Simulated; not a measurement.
# Se2Al2Y, PBE0 with spin-orbit coupling: a self-consistent calculation at fixed positions

Program: an electronic-structure code (development build), plane waves with its own PAW datasets. The cell is a known structure type with other elements put in, then strained and with its atoms displaced. It was generated, and needn't be a real material.

## Input

Lengths are in Å, energies in eV and positions fractional. Keys for the starting density, mixing and convergence are left out.

```yaml
crystal:
  lattice:
    - [4.435192, -0.018477, -0.014521]
    - [-2.233598, 3.739846, -0.059603]
    - [-0.02278, -0.121121, 7.060134]
  atoms:
    - { symbol: Se, position: [0.329819, 0.668194, 0.266122] }
    - { symbol: Se, position: [0.684567, 0.333098, 0.742456] }
    - { symbol: Al, position: [0.358668, 0.677854, 0.655556] }
    - { symbol: Al, position: [0.651317, 0.322355, 0.369947] }
    - { symbol: "Y", position: [0.002566, 0.986373, 0.974612] }
kpoints:
  mp_grid: { grid: [3, 3, 2], shift: [0, 0, 0] }
magnetization:
  noncollinear: true
  spin_orbit: true
scf:
  occupations: { method: fermi_dirac }
hamiltonian:
  pseudopotentials: { kind: paw_fr }
  xc: pbe0
basis:
  ecutwfc: 420
```

## Result

The hybrid ran on the mesh above. Its free energy and density were then corrected to a 5×5×3 mesh, by adding the change that a PBE run showed between the two meshes.

- Free energy: -15865.9489 eV per cell, -3173.1898 eV per atom (its zero depends on the PAW datasets)
- Valence electrons: 49
- k-points at the start of the run: 10
- Spin: spinor wavefunctions, with every site's spin moment under 0.01 μB

Electrons near each atom are the smooth valence density's integral over a sphere (radii in Å: Se 1.40, Al 1.40, Y 1.40). The spheres may overlap, only waves up to 11 Å⁻¹ are summed, and the values aren't ionic charges.

| Atom | Electrons |
|---|---|
| Se 1 | 15.07 |
| Se 2 | 15.21 |
| Al 3 | 2.04 |
| Al 4 | 1.96 |
| Y 5 | 8.75 |

Long-wave Fourier components of the smooth valence density, as its integral over the cell times exp(-iG·r), in electrons:

| h k l | d, Å | Re | Im |
|---|---|---|---|
| 0 0 1 | 7.057 | 4.23 | 1.80 |
| 1 -1 0 | 3.826 | -8.32 | -0.03 |
| 1 0 0 | 3.797 | -5.63 | 0.41 |
| 0 1 0 | 3.729 | -6.62 | 0.68 |
| 0 0 2 | 3.528 | -18.2 | 3.33 |
| 1 -1 1 | 3.381 | 25.3 | -0.94 |
| 1 0 -1 | 3.377 | 27.0 | -1.44 |
| 1 -1 -1 | 3.347 | -11.2 | -1.18 |
| 0 1 -1 | 3.346 | -12.0 | -0.76 |
| 1 0 1 | 3.312 | -12.8 | 2.10 |
| 0 1 1 | 3.250 | 25.4 | 0.80 |
| 1 0 -2 | 2.616 | 10.4 | -1.37 |
| 1 -1 2 | 2.610 | 13.0 | 0.07 |
| 0 1 -2 | 2.609 | 16.2 | -0.45 |

This state isn't known to be the ground state.
